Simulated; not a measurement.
# Co2Sb2S2, a composed functional: a self-consistent calculation at fixed positions

Program: an electronic-structure code (development build), plane waves with its own PAW datasets. The cell is strained, with displaced atoms. It was generated, and needn't be a real material.

## Input

Lengths are in Å, energies in eV and positions fractional. Keys for the starting density, mixing and convergence are left out.

```yaml
crystal:
  lattice:
    - [4.787762, 0.022971, 0.024964]
    - [0.027585, 5.735563, 0.027145]
    - [0.018484, 0.016736, 3.535359]
  atoms:
    - { symbol: Co, position: [0.284268, 0.001533, 0.999749] }
    - { symbol: Co, position: [0.722961, 0.502248, 0.489273] }
    - { symbol: Sb, position: [0.047732, 0.371817, 0.99549] }
    - { symbol: Sb, position: [0.956599, 0.868953, 0.493843] }
    - { symbol: S, position: [0.453723, 0.633132, 0.004957] }
    - { symbol: S, position: [0.54762, 0.13564, 0.513168] }
kpoints:
  mp_grid: { grid: [3, 2, 4], shift: [0, 0, 0] }
magnetization:
  spin_polarized: false
scf:
  occupations: { method: cold, width: 0.0434 }
hamiltonian:
  pseudopotentials: { kind: paw }
  xc: { preset: r2scan0, exx: 0.242 }
basis:
  ecutwfc: 500
```

## Result

The hybrid ran on the mesh above. Its free energy and density were then corrected to a 4×3×5 mesh, by adding the change that an r2SCAN run showed between the two meshes.

- Free energy: -25068.4881 eV per cell, -4178.0814 eV per atom (its zero depends on the PAW datasets)
- Valence electrons: 76
- k-points at the start of the run: 14
- Spin: not polarised

Electrons near each atom are the smooth valence density's integral over a sphere (radii in Å: Co 1.39, Sb 1.40, S 1.32). The spheres may overlap, only waves up to 11 Å⁻¹ are summed, and the values aren't ionic charges.

| Atom | Electrons |
|---|---|
| Co 1 | 17.32 |
| Co 2 | 17.34 |
| Sb 3 | 13.34 |
| Sb 4 | 13.33 |
| S 5 | 5.58 |
| S 6 | 5.56 |

Long-wave Fourier components of the smooth valence density, as its integral over the cell times exp(-iG·r), in electrons:

| h k l | d, Å | Re | Im |
|---|---|---|---|
| 0 1 0 | 5.735 | -0.22 | 0.17 |
| 1 0 0 | 4.787 | 8.70 | -0.14 |
| 1 1 0 | 3.693 | -3.71 | -21.8 |
| 1 -1 0 | 3.658 | 2.40 | -22.1 |
| 0 0 1 | 3.535 | 0.04 | -0.84 |
| 0 1 1 | 3.022 | 10.4 | -8.69 |
| 0 1 -1 | 2.997 | 9.08 | -10.0 |
| 0 2 0 | 2.868 | 23.2 | 11.6 |
| 1 0 1 | 2.858 | 0.29 | -30.5 |
| 1 0 -1 | 2.830 | -1.55 | -30.2 |
| 1 1 1 | 2.572 | -12.7 | -13.7 |
| 1 -1 1 | 2.545 | -12.8 | 12.8 |
| 1 -1 -1 | 2.540 | -10.9 | 14.1 |
| 1 1 -1 | 2.536 | -11.5 | -12.4 |

This state isn't known to be the ground state.
